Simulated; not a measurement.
# ThAs, r2SCAN: a self-consistent calculation at fixed positions

Program: an electronic-structure code (development build), plane waves with its own PAW datasets. The cell is a known structure type with other elements put in, then strained and with its atoms displaced. It was generated, and needn't be a real material.

## Input

Lengths are in Å, energies in eV and positions fractional. Keys for the starting density, mixing and convergence are left out.

```yaml
crystal:
  lattice:
    - [-0.071425, 2.927578, 2.894913]
    - [2.829388, -0.041054, 2.864542]
    - [2.894326, 2.962145, -0.105992]
  atoms:
    - { symbol: Th, position: [0.993909, 0.978911, 0.002752] }
    - { symbol: As, position: [0.464708, 0.589698, 0.512192] }
kpoints:
  mp_grid: { grid: [5, 5, 5], shift: [0.5, 0.5, 0.5] }
magnetization:
  spin_polarized: false
scf:
  occupations: { method: cold, width: 0.1944 }
  lower_state_search: "off"
hamiltonian:
  pseudopotentials: { kind: paw }
  xc: r2scan
basis:
  ecutwfc: 500
```

## Result

- Free energy: -18111.2934 eV per cell, -9055.6467 eV per atom (its zero depends on the PAW datasets)
- Energy extrapolated to zero smearing: -18111.2937 eV per cell
- Valence electrons: 27
- k-points at the start of the run: 63
- Spin: not polarised

Electrons near each atom are the smooth valence density's integral over a sphere (radii in Å: Th 1.40, As 1.40). The spheres may overlap, only waves up to 11 Å⁻¹ are summed, and the values aren't ionic charges.

| Atom | Electrons |
|---|---|
| Th 1 | 8.66 |
| As 2 | 14.60 |

Long-wave Fourier components of the smooth valence density, as its integral over the cell times exp(-iG·r), in electrons:

| h k l | d, Å | Re | Im |
|---|---|---|---|
| 0 0 1 | 3.464 | -6.14 | 0.77 |
| 1 0 0 | 3.411 | -5.93 | -2.25 |
| 0 1 0 | 3.362 | -4.55 | 6.49 |
| 1 1 1 | 3.300 | -5.35 | 5.11 |
| 1 0 1 | 2.965 | 13.7 | 1.54 |
| 1 1 0 | 2.930 | 13.0 | -2.74 |
| 0 1 1 | 2.895 | 11.4 | -5.52 |
| 0 1 -1 | 2.111 | 8.01 | -3.35 |
| 1 0 -1 | 2.109 | 8.45 | 2.29 |
| 1 -1 0 | 2.075 | 6.45 | 5.14 |
| 1 1 2 | 2.068 | 7.68 | -3.35 |
| 2 1 1 | 2.058 | 8.39 | -1.22 |
| 1 2 1 | 2.013 | 4.98 | -5.69 |
| 1 1 -1 | 1.802 | -5.54 | 1.72 |

This state isn't known to be the ground state.
